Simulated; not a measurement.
# Ge7Ag8Ba4, r2SCAN: a self-consistent calculation at fixed positions

Program: an electronic-structure code (development build), plane waves with its own PAW datasets. The cell is a crystal's, with a point defect. It was generated, and needn't be a real material.

## Input

Lengths are in Å, energies in eV and positions fractional. Keys for the starting density, mixing and convergence are left out.

```yaml
crystal:
  lattice:
    - [-2.308276, 7.045961, 5.502802]
    - [6.988698, -2.28962, 5.454291]
    - [2.371248, 2.352592, -5.480885]
  atoms:
    - { symbol: Ge, position: [0.185484, 0.191509, 0.628] }
    - { symbol: Ge, position: [0.194054, 0.694679, 0.119034] }
    - { symbol: Ge, position: [0.688888, 0.193787, 0.116815] }
    - { symbol: Ge, position: [0.687038, 0.696839, 0.627742] }
    - { symbol: Ge, position: [0.309201, 0.306828, 0.372312] }
    - { symbol: Ge, position: [0.311524, 0.811127, 0.877371] }
    - { symbol: Ge, position: [0.80131, 0.8105, 0.377635] }
    - { symbol: Ag, position: [0.371753, 0.126669, 0.000447] }
    - { symbol: Ag, position: [0.37808, 0.622483, 0.493657] }
    - { symbol: Ag, position: [0.875881, 0.124757, 0.49074] }
    - { symbol: Ag, position: [0.877904, 0.625975, 0.997985] }
    - { symbol: Ag, position: [0.129235, 0.372017, 0.994344] }
    - { symbol: Ag, position: [0.124528, 0.874116, 0.503465] }
    - { symbol: Ag, position: [0.629695, 0.376577, 0.499401] }
    - { symbol: Ag, position: [0.623853, 0.875488, 0.006714] }
    - { symbol: Ba, position: [0.006358, 0.000416, 0.998551] }
    - { symbol: Ba, position: [0.998057, 0.503918, 0.499909] }
    - { symbol: Ba, position: [0.506339, 0.996071, 0.502474] }
    - { symbol: Ba, position: [0.498382, 0.498422, 0.990974] }
kpoints:
  mp_grid: { grid: [2, 2, 3], shift: [0.0, 0.0, 0.0] }
magnetization:
  spin_polarized: false
scf:
  occupations: { method: fermi_dirac }
  lower_state_search: "off"
hamiltonian:
  pseudopotentials: { kind: paw }
  xc: r2scan
basis:
  ecutwfc: 500
```

## Result

- Free energy: -114815.3260 eV per cell, -6042.9119 eV per atom (its zero depends on the PAW datasets)
- Energy extrapolated to zero smearing: -114815.1811 eV per cell
- Valence electrons: 290
- k-points at the start of the run: 8
- Spin: not polarised

Electrons near each atom are the smooth valence density's integral over a sphere (radii in Å: Ge 1.40, Ag 1.40, Ba 1.40). The spheres may overlap, only waves up to 11 Å⁻¹ are summed, and the values aren't ionic charges.

| Atom | Electrons |
|---|---|
| Ge 1 | 12.91 |
| Ge 2 | 12.88 |
| Ge 3 | 12.79 |
| Ge 4 | 12.91 |
| Ge 5 | 12.87 |
| Ge 6 | 12.91 |
| Ge 7 | 12.89 |
| Ag 8 | 18.09 |
| Ag 9 | 18.07 |
| Ag 10 | 18.04 |
| Ag 11 | 18.00 |
| Ag 12 | 18.06 |
| Ag 13 | 18.05 |
| Ag 14 | 18.01 |
| Ag 15 | 18.09 |
| Ba 16 | 7.34 |
| Ba 17 | 7.34 |
| Ba 18 | 7.34 |
| Ba 19 | 7.34 |

Long-wave Fourier components of the smooth valence density, as its integral over the cell times exp(-iG·r), in electrons:

| h k l | d, Å | Re | Im |
|---|---|---|---|
| 1 0 0 | 8.652 | -5.62 | -12.5 |
| 0 1 0 | 8.590 | 5.60 | 12.4 |
| 1 -1 0 | 6.587 | 14.0 | 1.32 |
| 1 0 -1 | 5.775 | -12.6 | -9.21 |
| 0 1 -1 | 5.755 | 11.6 | 4.93 |
| 0 0 1 | 5.704 | -7.59 | -8.54 |
| 1 1 0 | 5.700 | -9.32 | 6.75 |
| 1 1 -1 | 5.480 | -100 | 14.0 |
| 2 0 0 | 4.326 | -37.2 | -9.82 |
| 1 -1 -1 | 4.313 | -35.7 | -9.84 |
| 1 -1 1 | 4.311 | -33.2 | 6.28 |
| 0 2 0 | 4.295 | -38.3 | -6.11 |
| 2 0 -1 | 4.228 | -3.28 | -11.6 |
| 0 2 -1 | 4.198 | -0.79 | -11.7 |

This state isn't known to be the ground state.
